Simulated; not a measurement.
# Ca2H2I2, PBE: a self-consistent calculation at fixed positions

Program: an electronic-structure code (development build), plane waves with its own PAW datasets. The cell matches entry 9009167 of the Crystallography Open Database, at 1.047 times its volume per atom.

## Input

Lengths are in Å, energies in eV and positions fractional. Keys for the starting density, mixing and convergence are left out.

```yaml
crystal:
  lattice:
    - [4.13363, 0.0, 0.0]
    - [0.0, 4.13363, 0.0]
    - [0.0, 0.0, 9.078553]
  atoms:
    - { symbol: Ca, position: [0.0, 0.5, 0.16] }
    - { symbol: Ca, position: [0.5, 0.0, 0.84] }
    - { symbol: H, position: [0.0, 0.0, 0.0] }
    - { symbol: H, position: [0.5, 0.5, 0.0] }
    - { symbol: I, position: [0.0, 0.5, 0.675] }
    - { symbol: I, position: [0.5, 0.0, 0.325] }
kpoints:
  mp_grid: { grid: [4, 4, 2], shift: [0.0, 0.0, 0.0] }
magnetization:
  spin_polarized: false
scf:
  occupations: { method: fermi_dirac, width: 0.0844 }
  lower_state_search: "off"
hamiltonian:
  pseudopotentials: { kind: paw }
  xc: pbe
basis:
  ecutwfc: 420
```

## Result

- Free energy: -18697.6884 eV per cell, -3116.2814 eV per atom (its zero depends on the PAW datasets)
- Energy extrapolated to zero smearing: -18697.6884 eV per cell
- Valence electrons: 56
- k-points at the start of the run: 12
- Spin: not polarised

Electrons near each atom are the smooth valence density's integral over a sphere (radii in Å: Ca 1.40, H 0.66, I 1.40). The spheres may overlap, only waves up to 11 Å⁻¹ are summed, and the values aren't ionic charges.

| Atom | Electrons |
|---|---|
| Ca 1 | 8.32 |
| Ca 2 | 8.32 |
| H 3 | 0.62 |
| H 4 | 0.62 |
| I 5 | 15.13 |
| I 6 | 15.13 |

Long-wave Fourier components of the smooth valence density, as its integral over the cell times exp(-iG·r), in electrons:

| h k l | d, Å | Re | Im |
|---|---|---|---|
| 0 0 1 | 9.079 | -2.69 | 0.00 |
| 0 0 2 | 4.539 | -19.8 | 0.00 |
| 0 1 1 | 3.762 | 0.00 | -10.4 |
| 0 1 -1 | 3.762 | 0.00 | 10.4 |
| 1 0 1 | 3.762 | 0.00 | 10.4 |
| 1 0 -1 | 3.762 | 0.00 | -10.4 |
| 0 1 2 | 3.056 | 0.00 | 26.9 |
| 0 1 -2 | 3.056 | 0.00 | -26.9 |
| 1 0 2 | 3.056 | 0.00 | -26.9 |
| 1 0 -2 | 3.056 | 0.00 | 26.9 |
| 0 0 3 | 3.026 | 10.4 | 0.00 |
| 1 1 0 | 2.923 | -29.1 | 0.00 |
| 1 -1 0 | 2.923 | -29.1 | 0.00 |
| 1 1 1 | 2.782 | 4.41 | 0.00 |

This state isn't known to be the ground state.
